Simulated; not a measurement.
# NiCl2, r2SCAN: a self-consistent calculation at fixed positions

Program: an electronic-structure code (development build), plane waves with its own PAW datasets. The cell is a known structure type with other elements put in, at an estimated volume. It was generated, and needn't be a real material.

## Input

Lengths are in Å, energies in eV and positions fractional. Keys for the starting density, mixing and convergence are left out.

```yaml
crystal:
  lattice:
    - [1.07417699, -1.56410327, -3.08801072]
    - [0.0, 1.89743575, -3.08801072]
    - [5.04033131, 1.56410327, 3.08801072]
  atoms:
    - { symbol: Ni, position: [0.0, 0.0, 0.0] }
    - { symbol: Cl, position: [0.25, 0.25, 0.75] }
    - { symbol: Cl, position: [0.75, 0.75, 0.25] }
kpoints:
  mp_grid: { grid: [6, 6, 3], shift: [0.0, 0.0, 0.5] }
magnetization:
  spin_polarized: false
scf:
  occupations: { method: fermi_dirac }
  lower_state_search: "off"
hamiltonian:
  pseudopotentials: { kind: paw }
  xc: r2scan
basis:
  ecutwfc: 500
```

## Result

- Free energy: -8013.7782 eV per cell, -2671.2594 eV per atom (its zero depends on the PAW datasets)
- Energy extrapolated to zero smearing: -8013.6621 eV per cell
- Valence electrons: 32
- k-points at the start of the run: 34
- Spin: not polarised

Electrons near each atom are the smooth valence density's integral over a sphere (radii in Å: Ni 1.38, Cl 1.28). The spheres may overlap, only waves up to 11 Å⁻¹ are summed, and the values aren't ionic charges.

| Atom | Electrons |
|---|---|
| Ni 1 | 17.03 |
| Cl 2 | 6.15 |
| Cl 3 | 6.15 |

Long-wave Fourier components of the smooth valence density, as its integral over the cell times exp(-iG·r), in electrons:

| h k l | d, Å | Re | Im |
|---|---|---|---|
| 0 0 1 | 5.745 | 16.3 | 0.00 |
| 0 1 0 | 3.088 | 13.7 | 0.00 |
| 1 0 0 | 3.088 | 13.7 | 0.00 |
| 1 1 -1 | 3.088 | 13.7 | 0.00 |
| 0 1 -1 | 2.949 | 6.62 | 0.00 |
| 1 0 -1 | 2.949 | 6.62 | 0.00 |
| 1 1 0 | 2.949 | 6.62 | 0.00 |
| 0 0 2 | 2.873 | 6.76 | 0.00 |
| 0 1 1 | 2.537 | 17.6 | 0.00 |
| 1 0 1 | 2.537 | 17.6 | 0.00 |
| 1 1 -2 | 2.537 | 17.6 | 0.00 |
| 0 1 -2 | 2.321 | 11.7 | 0.00 |
| 1 0 -2 | 2.321 | 11.7 | 0.00 |
| 1 1 1 | 2.321 | 11.7 | 0.00 |

This state isn't known to be the ground state.
